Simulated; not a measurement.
# CsOs, HSE06: a self-consistent calculation at fixed positions

Program: an electronic-structure code (development build), plane waves with its own PAW datasets. The cell is a known structure type with other elements put in, at an estimated volume. It was generated, and needn't be a real material.

## Input

Lengths are in Å, energies in eV and positions fractional. Keys for the starting density, mixing and convergence are left out.

```yaml
crystal:
  lattice:
    - [0.0, 3.16740577, 3.16740577]
    - [3.16740577, 0.0, 3.16740577]
    - [3.16740577, 3.16740577, 0.0]
  atoms:
    - { symbol: Cs, position: [0.0, 0.0, 0.0], spin: 0.0 }
    - { symbol: Os, position: [0.5, 0.5, 0.5], spin: 2.0 }
kpoints:
  mp_grid: { grid: [3, 3, 3], shift: [0, 0, 0] }
magnetization:
  spin_polarized: true
scf:
  occupations: { method: fermi_dirac }
hamiltonian:
  pseudopotentials: { kind: paw }
  xc: hse06
basis:
  ecutwfc: 420
```

## Result

The hybrid ran on the mesh above. Its free energy and density were then corrected to a 5×5×5 mesh, by adding the change that a PBE run showed between the two meshes.

- Free energy: -17055.4127 eV per cell, -8527.7064 eV per atom (its zero depends on the PAW datasets)
- Valence electrons: 25
- Spin: collinear
- Total spin moment of the cell: about 3.0 μB

Electrons near each atom are the smooth valence density's integral over a sphere (radii in Å: Cs 1.40, Os 1.40). The spheres may overlap, only waves up to 11 Å⁻¹ are summed, and the values aren't ionic charges. The spin moments are the program's own, from other spheres that don't overlap.

| Atom | Electrons | Spin moment, μB |
|---|---|---|
| Cs 1 | 6.75 | 0.09 |
| Os 2 | 14.48 | 2.67 |

Long-wave Fourier components of the smooth valence density, as its integral over the cell times exp(-iG·r), in electrons:

| h k l | d, Å | Re | Im |
|---|---|---|---|
| 0 0 1 | 3.657 | -6.67 | 0.00 |
| 0 1 0 | 3.657 | -6.67 | 0.00 |
| 1 0 0 | 3.657 | -6.69 | 0.00 |
| 1 1 1 | 3.657 | -6.67 | 0.00 |
| 0 1 1 | 3.167 | 12.8 | 0.00 |
| 1 0 1 | 3.167 | 12.8 | 0.00 |
| 1 1 0 | 3.167 | 12.8 | 0.00 |
| 0 1 -1 | 2.240 | 7.37 | 0.00 |
| 1 0 -1 | 2.240 | 7.55 | 0.00 |
| 1 1 2 | 2.240 | 7.37 | 0.00 |
| 1 2 1 | 2.240 | 7.37 | 0.00 |
| 1 -1 0 | 2.240 | 7.55 | 0.00 |
| 2 1 1 | 2.240 | 7.55 | 0.00 |
| 0 1 2 | 1.910 | -4.36 | 0.00 |

This state isn't known to be the ground state.
